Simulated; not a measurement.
# B4Y2Ir6, PBE: a self-consistent calculation at fixed positions

Program: an electronic-structure code (development build), plane waves with its own PAW datasets. The cell is strained, with displaced atoms. It was generated, and needn't be a real material.

## Input

Lengths are in Å, energies in eV and positions fractional. Keys for the starting density, mixing and convergence are left out.

```yaml
crystal:
  lattice:
    - [2.75641, 4.703799, 0.056669]
    - [5.47639, 0.046375, 3.142176]
    - [0.034, -0.070288, -6.271092]
  atoms:
    - { symbol: B, position: [0.636354, 0.659839, 0.807257] }
    - { symbol: B, position: [0.642442, 0.671533, 0.385115] }
    - { symbol: B, position: [0.345588, 0.30197, 0.623329] }
    - { symbol: B, position: [0.312881, 0.37339, 0.202122] }
    - { symbol: "Y", position: [0.945742, 0.024842, 0.02119] }
    - { symbol: "Y", position: [0.052248, 0.954673, 0.498525] }
    - { symbol: Ir, position: [0.473594, 0.083876, 0.256331] }
    - { symbol: Ir, position: [0.505846, 0.044568, 0.747177] }
    - { symbol: Ir, position: [0.44814, 0.516143, 0.51471] }
    - { symbol: Ir, position: [0.497891, 0.470758, 0.958017] }
    - { symbol: Ir, position: [0.942036, 0.582301, 0.556053] }
    - { symbol: Ir, position: [0.995134, 0.453835, 0.990565] }
kpoints:
  mp_grid: { grid: [4, 4, 4], shift: [0.5, 0.5, 0.5] }
magnetization:
  spin_polarized: false
scf:
  occupations: { method: fermi_dirac, width: 0.1269 }
  lower_state_search: "off"
hamiltonian:
  pseudopotentials: { kind: paw }
  xc: pbe
basis:
  ecutwfc: 420
```

## Result

- Free energy: -79934.0179 eV per cell, -6661.1682 eV per atom (its zero depends on the PAW datasets)
- Energy extrapolated to zero smearing: -79933.8904 eV per cell
- Valence electrons: 136
- k-points at the start of the run: 32
- Spin: not polarised

Electrons near each atom are the smooth valence density's integral over a sphere (radii in Å: B 1.15, Y 1.40, Ir 1.40). The spheres may overlap, only waves up to 11 Å⁻¹ are summed, and the values aren't ionic charges.

| Atom | Electrons |
|---|---|
| B 1 | 3.15 |
| B 2 | 3.22 |
| B 3 | 3.71 |
| B 4 | 3.74 |
| Y 5 | 9.07 |
| Y 6 | 9.08 |
| Ir 7 | 16.75 |
| Ir 8 | 16.79 |
| Ir 9 | 16.93 |
| Ir 10 | 16.41 |
| Ir 11 | 16.68 |
| Ir 12 | 16.14 |

Long-wave Fourier components of the smooth valence density, as its integral over the cell times exp(-iG·r), in electrons:

| h k l | d, Å | Re | Im |
|---|---|---|---|
| 0 0 1 | 5.264 | -2.34 | 9.59 |
| 0 1 -1 | 5.191 | 3.94 | -8.42 |
| 1 1 0 | 4.751 | -13.4 | 13.3 |
| 0 1 0 | 4.733 | -16.0 | -7.76 |
| 1 0 0 | 4.697 | -17.1 | -1.39 |
| 1 1 -1 | 4.150 | 0.38 | -2.87 |
| 1 0 1 | 4.079 | -1.42 | 3.68 |
| 0 1 -2 | 3.135 | -43.4 | 9.07 |
| 1 2 -1 | 3.120 | -3.02 | 10.4 |
| 1 0 -1 | 3.120 | 6.04 | 4.42 |
| 1 1 1 | 3.120 | 1.17 | -5.46 |
| 1 -1 1 | 3.060 | -4.06 | 8.55 |
| 0 1 1 | 2.836 | -4.78 | -17.5 |
| 0 2 -1 | 2.802 | 4.35 | 7.02 |

This state isn't known to be the ground state.
